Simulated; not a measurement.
# SnSe4Ag2Zn, Hartree-Fock: a self-consistent calculation at fixed positions

Program: an electronic-structure code (development build), plane waves with its own PAW datasets. The cell is a known structure type with other elements put in, then strained and with its atoms displaced. It was generated, and needn't be a real material.

## Input

Lengths are in Å, energies in eV and positions fractional. Keys for the starting density, mixing and convergence are left out.

```yaml
crystal:
  lattice:
    - [0.011401, 5.985364, -0.031338]
    - [6.073471, 0.011401, 0.027095]
    - [3.015432, 3.029614, -5.895626]
  atoms:
    - { symbol: Sn, position: [0.500772, 0.493646, 0.023909] }
    - { symbol: Se, position: [0.644149, 0.65111, 0.254153] }
    - { symbol: Se, position: [0.399323, 0.911376, 0.7272] }
    - { symbol: Se, position: [0.107913, 0.075126, 0.258583] }
    - { symbol: Se, position: [0.883634, 0.349126, 0.741862] }
    - { symbol: Ag, position: [0.737669, 0.228844, 0.496816] }
    - { symbol: Ag, position: [0.247911, 0.766223, 0.486482] }
    - { symbol: Zn, position: [0.970743, 0.995552, 0.008212] }
kpoints:
  mp_grid: { grid: [2, 2, 2], shift: [0, 0, 0] }
magnetization:
  spin_polarized: false
scf:
  occupations: { method: gaussian, width: 0.2223 }
hamiltonian:
  pseudopotentials: { kind: paw }
  xc: hf
basis:
  ecutwfc: 420
```

## Result

The hybrid ran on the mesh above. Its free energy and density were then corrected to a 4×4×3 mesh, by adding the change that a PBE run showed between the two meshes.

- Free energy: -46033.1526 eV per cell, -5754.1441 eV per atom (its zero depends on the PAW datasets)
- Valence electrons: 128
- k-points at the start of the run: 8
- Spin: not polarised

Electrons near each atom are the smooth valence density's integral over a sphere (radii in Å: Sn 1.40, Se 1.40, Ag 1.40, Zn 1.40). The spheres may overlap, only waves up to 11 Å⁻¹ are summed, and the values aren't ionic charges.

| Atom | Electrons |
|---|---|
| Sn 1 | 11.80 |
| Se 2 | 15.17 |
| Se 3 | 15.19 |
| Se 4 | 15.17 |
| Se 5 | 15.09 |
| Ag 6 | 18.35 |
| Ag 7 | 18.25 |
| Zn 8 | 11.18 |

Long-wave Fourier components of the smooth valence density, as its integral over the cell times exp(-iG·r), in electrons:

| h k l | d, Å | Re | Im |
|---|---|---|---|
| 0 0 1 | 5.893 | -15.5 | -4.03 |
| 0 1 0 | 5.419 | 11.2 | 0.96 |
| 0 1 1 | 5.379 | 3.81 | -0.38 |
| 1 0 1 | 5.359 | 1.06 | 0.91 |
| 1 0 0 | 5.314 | -0.63 | 5.18 |
| 1 1 1 | 4.271 | -9.98 | -4.76 |
| 1 -1 0 | 4.255 | -11.1 | -0.11 |
| 1 -1 1 | 3.473 | 43.1 | -45.3 |
| 1 1 2 | 3.460 | 43.9 | 49.3 |
| 1 1 0 | 3.456 | 43.6 | -41.3 |
| 1 -1 -1 | 3.427 | 50.2 | 48.8 |
| 0 1 -1 | 3.312 | -12.6 | -0.57 |
| 1 0 2 | 3.300 | -0.72 | 2.80 |
| 0 1 2 | 3.285 | -3.25 | -0.24 |

This state isn't known to be the ground state.
